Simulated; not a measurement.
# Sn2Nb6, r2SCAN: a self-consistent calculation at fixed positions

Program: an electronic-structure code (development build), plane waves with its own PAW datasets. The cell is strained, with displaced atoms. It was generated, and needn't be a real material.

## Input

Lengths are in Å, energies in eV and positions fractional. Keys for the starting density, mixing and convergence are left out.

```yaml
crystal:
  lattice:
    - [5.370308, -0.071858, 0.016285]
    - [-0.071858, 5.370969, -0.007651]
    - [0.016285, -0.007651, 5.470993]
  atoms:
    - { symbol: Sn, position: [0.987086, 0.002487, 0.983964] }
    - { symbol: Sn, position: [0.50353, 0.492687, 0.516981] }
    - { symbol: Nb, position: [0.220796, 0.988173, 0.516362] }
    - { symbol: Nb, position: [0.512202, 0.750682, 0.008396] }
    - { symbol: Nb, position: [0.742454, 0.99016, 0.493321] }
    - { symbol: Nb, position: [0.481355, 0.240278, 0.036962] }
    - { symbol: Nb, position: [0.006941, 0.486436, 0.754389] }
    - { symbol: Nb, position: [0.038905, 0.490125, 0.23828] }
kpoints:
  mp_grid: { grid: [4, 4, 4], shift: [0.0, 0.5, 0.0] }
magnetization:
  spin_polarized: false
scf:
  occupations: { method: fermi_dirac }
  lower_state_search: "off"
hamiltonian:
  pseudopotentials: { kind: paw }
  xc: r2scan
basis:
  ecutwfc: 500
```

## Result

- Free energy: -39460.2802 eV per cell, -4932.5350 eV per atom (its zero depends on the PAW datasets)
- Energy extrapolated to zero smearing: -39460.1480 eV per cell
- Valence electrons: 106
- k-points at the start of the run: 32
- Spin: not polarised

Electrons near each atom are the smooth valence density's integral over a sphere (radii in Å: Sn 1.40, Nb 1.40). The spheres may overlap, only waves up to 11 Å⁻¹ are summed, and the values aren't ionic charges.

| Atom | Electrons |
|---|---|
| Sn 1 | 12.53 |
| Sn 2 | 12.49 |
| Nb 3 | 11.34 |
| Nb 4 | 11.31 |
| Nb 5 | 11.33 |
| Nb 6 | 11.34 |
| Nb 7 | 11.31 |
| Nb 8 | 11.31 |

Long-wave Fourier components of the smooth valence density, as its integral over the cell times exp(-iG·r), in electrons:

| h k l | d, Å | Re | Im |
|---|---|---|---|
| 0 0 1 | 5.471 | 0.86 | 0.08 |
| 0 1 0 | 5.370 | 0.70 | -0.81 |
| 1 0 0 | 5.369 | 1.18 | -2.07 |
| 1 -1 0 | 3.848 | 5.09 | 4.06 |
| 1 0 1 | 3.843 | 1.59 | 2.74 |
| 0 1 -1 | 3.837 | 3.45 | -1.03 |
| 0 1 1 | 3.827 | 0.83 | -0.37 |
| 1 0 -1 | 3.821 | 3.14 | -2.90 |
| 1 1 0 | 3.747 | 1.69 | 2.19 |
| 1 -1 1 | 3.157 | 0.26 | 3.15 |
| 1 -1 -1 | 3.139 | -1.70 | 0.27 |
| 1 1 1 | 3.095 | 0.15 | 2.14 |
| 1 1 -1 | 3.088 | -7.28 | -2.21 |
| 0 0 2 | 2.736 | 26.1 | -4.76 |

This state isn't known to be the ground state.
